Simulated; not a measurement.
# NaCu2As2, HSE06: a self-consistent calculation at fixed positions

Program: an electronic-structure code (development build), plane waves with its own PAW datasets. The cell is a known structure type with other elements put in, at an estimated volume. It was generated, and needn't be a real material.

## Input

Lengths are in Å, energies in eV and positions fractional. Keys for the starting density, mixing and convergence are left out.

```yaml
crystal:
  lattice:
    - [3.673973, 0.0, 0.0]
    - [-1.836986, 3.181756, 0.0]
    - [-1.836986, 1.060582, 8.431666]
  atoms:
    - { symbol: Na, position: [0.0, 0.0, 0.0] }
    - { symbol: Cu, position: [0.2103, 0.7897, 0.6309], spin: 1.0 }
    - { symbol: Cu, position: [0.7897, 0.2103, 0.3691], spin: 1.0 }
    - { symbol: As, position: [0.4074, 0.5926, 0.2222] }
    - { symbol: As, position: [0.5926, 0.4074, 0.7778] }
kpoints:
  mp_grid: { grid: [3, 3, 1], shift: [0, 0, 0] }
magnetization:
  spin_polarized: true
scf:
  occupations: { method: fermi_dirac }
hamiltonian:
  pseudopotentials: { kind: paw }
  xc: hse06
basis:
  ecutwfc: 420
```

## Result

The hybrid ran on the mesh above. Its free energy and density were then corrected to a 6×6×2 mesh, by adding the change that a PBE run showed between the two meshes.

- Free energy: -24448.3957 eV per cell, -4889.6791 eV per atom (its zero depends on the PAW datasets)
- Valence electrons: 77
- k-points at the start of the run: 4
- Spin: collinear
- Total spin moment of the cell: about 0.5 μB

Electrons near each atom are the smooth valence density's integral over a sphere (radii in Å: Na 1.40, Cu 1.40, As 1.40). The spheres may overlap, only waves up to 11 Å⁻¹ are summed, and the values aren't ionic charges. The spin moments are the program's own, from other spheres that don't overlap.

| Atom | Electrons | Spin moment, μB |
|---|---|---|
| Na 1 | 8.46 | 0.01 |
| Cu 2 | 18.41 | 0.02 |
| Cu 3 | 18.41 | 0.02 |
| As 4 | 13.98 | 0.09 |
| As 5 | 13.98 | 0.09 |

Long-wave Fourier components of the smooth valence density, as its integral over the cell times exp(-iG·r), in electrons:

| h k l | d, Å | Re | Im |
|---|---|---|---|
| 0 0 1 | 8.432 | -11.4 | 0.00 |
| 0 0 2 | 4.216 | -17.6 | 0.00 |
| 1 -1 -1 | 3.157 | -3.26 | 0.00 |
| 0 1 0 | 3.157 | -3.26 | 0.00 |
| 1 0 0 | 3.157 | -3.26 | 0.00 |
| 0 1 1 | 3.086 | -11.1 | 0.00 |
| 1 0 -1 | 3.086 | -11.1 | 0.00 |
| 1 -1 0 | 3.086 | -11.1 | 0.00 |
| 0 1 -1 | 2.842 | 8.71 | 0.00 |
| 1 0 1 | 2.842 | 8.71 | 0.00 |
| 1 -1 -2 | 2.842 | 8.71 | 0.00 |
| 0 0 3 | 2.811 | 19.2 | 0.00 |
| 0 1 2 | 2.693 | 50.5 | 0.00 |
| 1 0 -2 | 2.693 | 50.5 | 0.00 |

This state isn't known to be the ground state.
